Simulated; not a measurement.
# NaS2Cr, r2SCAN +U: a self-consistent calculation at fixed positions

Program: an electronic-structure code (development build), plane waves with its own PAW datasets. The cell is strained, with displaced atoms. It was generated, and needn't be a real material.

## Input

Lengths are in Å, energies in eV and positions fractional. Keys for the starting density, mixing and convergence are left out.

```yaml
crystal:
  lattice:
    - [3.552636, 0.017399, 0.051238]
    - [-1.76125, 3.101934, 0.003544]
    - [-1.677102, 1.090084, 6.566102]
  atoms:
    - { symbol: Na, position: [0.578801, 0.516653, 0.505105] }
    - { symbol: S, position: [0.176207, 0.68778, 0.791215] }
    - { symbol: S, position: [0.727376, 0.230285, 0.227357] }
    - { symbol: Cr, position: [0.972957, 0.963203, 0.016624] }
kpoints:
  mp_grid: { grid: [6, 6, 3], shift: [0.0, 0.5, 0.5] }
magnetization:
  spin_polarized: true
scf:
  occupations: { method: fermi_dirac, width: 0.1225 }
hamiltonian:
  pseudopotentials: { kind: paw }
  xc: r2scan
  hubbard:
    projectors: all-electron-ortho-atomic
    sites: [{ species: Cr, l: d, u_eff: 3.0 }, { species: S, l: p, u_eff: 0.0 }]
    v: [{ species: [Cr, S], l: [d, p], v: 1.25, r_cut: 2.908 }]
basis:
  ecutwfc: 500
```

## Result

- Free energy: -6687.0319 eV per cell, -1671.7580 eV per atom (its zero depends on the PAW datasets)
- Energy extrapolated to zero smearing: -6687.0318 eV per cell
- Valence electrons: 35
- k-points at the start of the run: 54
- Spin: collinear
- Total spin moment of the cell: about 3.0 μB

Electrons near each atom are the smooth valence density's integral over a sphere (radii in Å: Na 1.40, S 1.32, Cr 1.40). The spheres may overlap, only waves up to 11 Å⁻¹ are summed, and the values aren't ionic charges. The spin moments are the program's own, from other spheres that don't overlap.

| Atom | Electrons | Spin moment, μB |
|---|---|---|
| Na 1 | 8.41 | 0.00 |
| S 2 | 5.40 | -0.11 |
| S 3 | 5.44 | -0.10 |
| Cr 4 | 13.08 | 2.92 |

Long-wave Fourier components of the smooth valence density, as the integral over the cell of the density times exp(-iG·r), in electrons:

| h k l | d, Å | Re | Im |
|---|---|---|---|
| 0 0 1 | 6.579 | 6.36 | -1.15 |
| 0 0 2 | 3.290 | 10.8 | -1.81 |
| 1 0 0 | 3.075 | 4.26 | 5.09 |
| 0 1 0 | 3.063 | 1.78 | 2.68 |
| 1 -1 -1 | 3.028 | 1.86 | 2.63 |
| 0 1 1 | 2.982 | 10.6 | -0.80 |
| 1 -1 0 | 2.946 | 10.1 | -3.34 |
| 1 0 -1 | 2.926 | 10.2 | -2.19 |
| 1 0 1 | 2.664 | 18.1 | -1.62 |
| 0 1 -1 | 2.609 | 17.8 | 3.50 |
| 1 -1 -2 | 2.590 | 17.7 | -0.19 |
| 0 1 2 | 2.465 | 1.17 | 1.07 |
| 1 -1 1 | 2.443 | 1.81 | 1.17 |
| 1 0 -2 | 2.397 | 0.31 | 4.72 |

This state isn't known to be the ground state.
